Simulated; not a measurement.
# Pb4La2, PBE: a self-consistent calculation at fixed positions

Program: an electronic-structure code (development build), plane waves with its own PAW datasets. The cell is a known structure type with other elements put in, then strained and with its atoms displaced. It was generated, and needn't be a real material.

## Input

Lengths are in Å, energies in eV and positions fractional. Keys for the starting density, mixing and convergence are left out.

```yaml
crystal:
  lattice:
    - [-0.067943, 4.415418, 4.508968]
    - [4.444928, -0.02118, 4.462205]
    - [4.364051, 4.287777, 0.059697]
  atoms:
    - { symbol: Pb, position: [0.613043, 0.674698, 0.595655] }
    - { symbol: Pb, position: [0.137597, 0.635574, 0.593743] }
    - { symbol: Pb, position: [0.650845, 0.625608, 0.105658] }
    - { symbol: Pb, position: [0.618433, 0.106701, 0.601816] }
    - { symbol: La, position: [0.977674, 0.064256, 0.011251] }
    - { symbol: La, position: [0.210536, 0.259562, 0.272391] }
kpoints:
  mp_grid: { grid: [4, 4, 4], shift: [0.5, 0.0, 0.0] }
magnetization:
  spin_polarized: false
scf:
  occupations: { method: fermi_dirac, width: 0.013 }
  lower_state_search: "off"
hamiltonian:
  pseudopotentials: { kind: paw }
  xc: pbe
basis:
  ecutwfc: 420
```

## Result

- Free energy: -60126.2928 eV per cell, -10021.0488 eV per atom (its zero depends on the PAW datasets)
- Energy extrapolated to zero smearing: -60126.2908 eV per cell
- Valence electrons: 78
- k-points at the start of the run: 32
- Spin: not polarised

Electrons near each atom are the smooth valence density's integral over a sphere (radii in Å: Pb 1.40, La 1.40). The spheres may overlap, only waves up to 11 Å⁻¹ are summed, and the values aren't ionic charges.

| Atom | Electrons |
|---|---|
| Pb 1 | 12.21 |
| Pb 2 | 12.16 |
| Pb 3 | 12.18 |
| Pb 4 | 12.23 |
| La 5 | 8.25 |
| La 6 | 8.23 |

Long-wave Fourier components of the smooth valence density, as its integral over the cell times exp(-iG·r), in electrons:

| h k l | d, Å | Re | Im |
|---|---|---|---|
| 1 0 0 | 5.196 | -6.53 | 9.11 |
| 0 1 0 | 5.122 | -5.02 | 8.69 |
| 1 1 1 | 5.089 | -5.80 | -13.0 |
| 0 0 1 | 4.997 | -12.0 | 4.26 |
| 1 1 0 | 4.455 | -4.30 | -2.80 |
| 0 1 1 | 4.436 | -4.42 | -1.98 |
| 1 0 1 | 4.359 | 3.76 | 0.17 |
| 1 -1 0 | 3.163 | 7.04 | 5.98 |
| 2 1 1 | 3.154 | 7.59 | 1.47 |
| 1 2 1 | 3.149 | 8.45 | -3.84 |
| 1 0 -1 | 3.138 | 8.54 | 5.25 |
| 0 1 -1 | 3.079 | 6.78 | -5.42 |
| 1 1 2 | 3.058 | 6.72 | 1.52 |
| 2 1 0 | 2.704 | 15.2 | 7.46 |

This state isn't known to be the ground state.
